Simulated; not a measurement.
# F6HfV, LDA with spin-orbit coupling: a self-consistent calculation at fixed positions

Program: an electronic-structure code (development build), plane waves with its own PAW datasets. The cell is a known structure type with other elements put in, at an estimated volume. It was generated, and needn't be a real material.

## Input

Lengths are in Å, energies in eV and positions fractional. Keys for the starting density, mixing and convergence are left out.

```yaml
crystal:
  lattice:
    - [0.0, 4.045929, 4.045929]
    - [4.045929, 0.0, 4.045929]
    - [4.045929, 4.045929, 0.0]
  atoms:
    - { symbol: F, position: [0.24575, 0.75425, 0.24575] }
    - { symbol: F, position: [0.24575, 0.75425, 0.75425] }
    - { symbol: F, position: [0.75425, 0.24575, 0.75425] }
    - { symbol: F, position: [0.75425, 0.24575, 0.24575] }
    - { symbol: F, position: [0.24575, 0.24575, 0.75425] }
    - { symbol: F, position: [0.75425, 0.75425, 0.24575] }
    - { symbol: Hf, position: [0.0, 0.0, 0.0] }
    - { symbol: V, position: [0.5, 0.5, 0.5], spin: 2, spin_axis: [0.70711, 0.70711, 0.0] }
kpoints:
  mp_grid: { grid: [4, 4, 4], shift: [0.0, 0.0, 0.0] }
magnetization:
  noncollinear: true
  spin_orbit: true
scf:
  occupations: { method: methfessel_paxton, width: 0.0229 }
hamiltonian:
  pseudopotentials: { kind: paw_fr }
  xc: lda
basis:
  ecutwfc: 420
```

## Result

- Free energy: -23126.6426 eV per cell, -2890.8303 eV per atom (its zero depends on the PAW datasets)
- Energy extrapolated to zero smearing: -23126.6426 eV per cell
- Valence electrons: 81
- k-points at the start of the run: 18
- Spin: spinor wavefunctions
- Total spin moment of the cell: about (2.1, 2.1, 0.0) μB

Electrons near each atom are the smooth valence density's integral over a sphere (radii in Å: F 0.96, Hf 1.40, V 1.40). The spheres may overlap, only waves up to 11 Å⁻¹ are summed, and the values aren't ionic charges. The spin moments are the program's own, under a smooth weight round each atom that overlaps its neighbours', so an atom can show some of a neighbour's spin and they needn't add up to the total.

| Atom | Electrons | Spin moment (x, y, z), μB |
|---|---|---|
| F 1 | 6.74 | 0.08, 0.08, 0.00 |
| F 2 | 6.74 | 0.08, 0.08, 0.00 |
| F 3 | 6.74 | 0.08, 0.08, 0.00 |
| F 4 | 6.74 | 0.08, 0.08, 0.00 |
| F 5 | 6.74 | 0.08, 0.08, 0.00 |
| F 6 | 6.74 | 0.08, 0.08, 0.00 |
| Hf 7 | 24.64 | 0.04, 0.04, 0.00 |
| V 8 | 12.32 | 1.67, 1.67, 0.00 |

Long-wave Fourier components of the smooth valence density, as its integral over the cell times exp(-iG·r), in electrons:

| h k l | d, Å | Re | Im |
|---|---|---|---|
| 0 0 1 | 4.672 | 11.8 | 0.00 |
| 0 1 0 | 4.672 | 11.8 | 0.00 |
| 1 0 0 | 4.672 | 11.8 | 0.00 |
| 1 1 1 | 4.672 | 11.8 | 0.00 |
| 0 1 1 | 4.046 | 42.2 | 0.00 |
| 1 0 1 | 4.046 | 42.2 | 0.00 |
| 1 1 0 | 4.046 | 42.2 | 0.00 |
| 0 1 -1 | 2.861 | 14.2 | 0.00 |
| 1 0 -1 | 2.861 | 14.2 | 0.00 |
| 1 1 2 | 2.861 | 14.2 | 0.00 |
| 1 2 1 | 2.861 | 14.2 | 0.00 |
| 1 -1 0 | 2.861 | 14.2 | 0.00 |
| 2 1 1 | 2.861 | 14.2 | 0.00 |
| 0 1 2 | 2.440 | 7.51 | 0.00 |

This state isn't known to be the ground state.
